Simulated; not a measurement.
# ScCl, Hartree-Fock: a self-consistent calculation at fixed positions

Program: an electronic-structure code (development build), plane waves with its own PAW datasets. The cell is a known structure type with other elements put in, at an estimated volume. It was generated, and needn't be a real material.

## Input

Lengths are in Å, energies in eV and positions fractional. Keys for the starting density, mixing and convergence are left out.

```yaml
crystal:
  lattice:
    - [0.0, 2.899494, 2.899494]
    - [2.899494, 0.0, 2.899494]
    - [2.899494, 2.899494, 0.0]
  atoms:
    - { symbol: Sc, position: [0.0, 0.0, 0.0] }
    - { symbol: Cl, position: [0.5, 0.5, 0.5] }
kpoints:
  mp_grid: { grid: [3, 3, 3], shift: [0, 0, 0] }
magnetization:
  spin_polarized: false
scf:
  occupations: { method: fermi_dirac }
hamiltonian:
  pseudopotentials: { kind: paw }
  xc: hf
basis:
  ecutwfc: 420
```

## Result

The hybrid ran on the mesh above. Its free energy and density were then corrected to a 5×5×5 mesh, by adding the change that a PBE run showed between the two meshes.

- Free energy: -3178.9375 eV per cell, -1589.4687 eV per atom (its zero depends on the PAW datasets)
- Valence electrons: 18
- k-points at the start of the run: 4
- Spin: not polarised

Electrons near each atom are the smooth valence density's integral over a sphere (radii in Å: Sc 1.40, Cl 1.28). The spheres may overlap, only waves up to 11 Å⁻¹ are summed, and the values aren't ionic charges.

| Atom | Electrons |
|---|---|
| Sc 1 | 8.99 |
| Cl 2 | 6.28 |

Long-wave Fourier components of the smooth valence density, as its integral over the cell times exp(-iG·r), in electrons:

| h k l | d, Å | Re | Im |
|---|---|---|---|
| 0 0 1 | 3.348 | 2.61 | 0.00 |
| 0 1 0 | 3.348 | 2.61 | 0.00 |
| 1 0 0 | 3.348 | 2.61 | 0.00 |
| 1 1 1 | 3.348 | 2.61 | 0.00 |
| 0 1 1 | 2.900 | 9.08 | 0.00 |
| 1 0 1 | 2.900 | 9.08 | 0.00 |
| 1 1 0 | 2.900 | 9.08 | 0.00 |
| 1 2 1 | 2.050 | 5.72 | 0.00 |
| 2 1 1 | 2.050 | 5.72 | 0.00 |
| 0 1 -1 | 2.050 | 5.72 | 0.00 |
| 1 0 -1 | 2.050 | 5.72 | 0.00 |
| 1 1 2 | 2.050 | 5.72 | 0.00 |
| 1 -1 0 | 2.050 | 5.72 | 0.00 |
| 0 1 2 | 1.748 | 2.58 | 0.00 |

A later search on this cell and these settings reached a lower state, so the state above isn't the ground state.
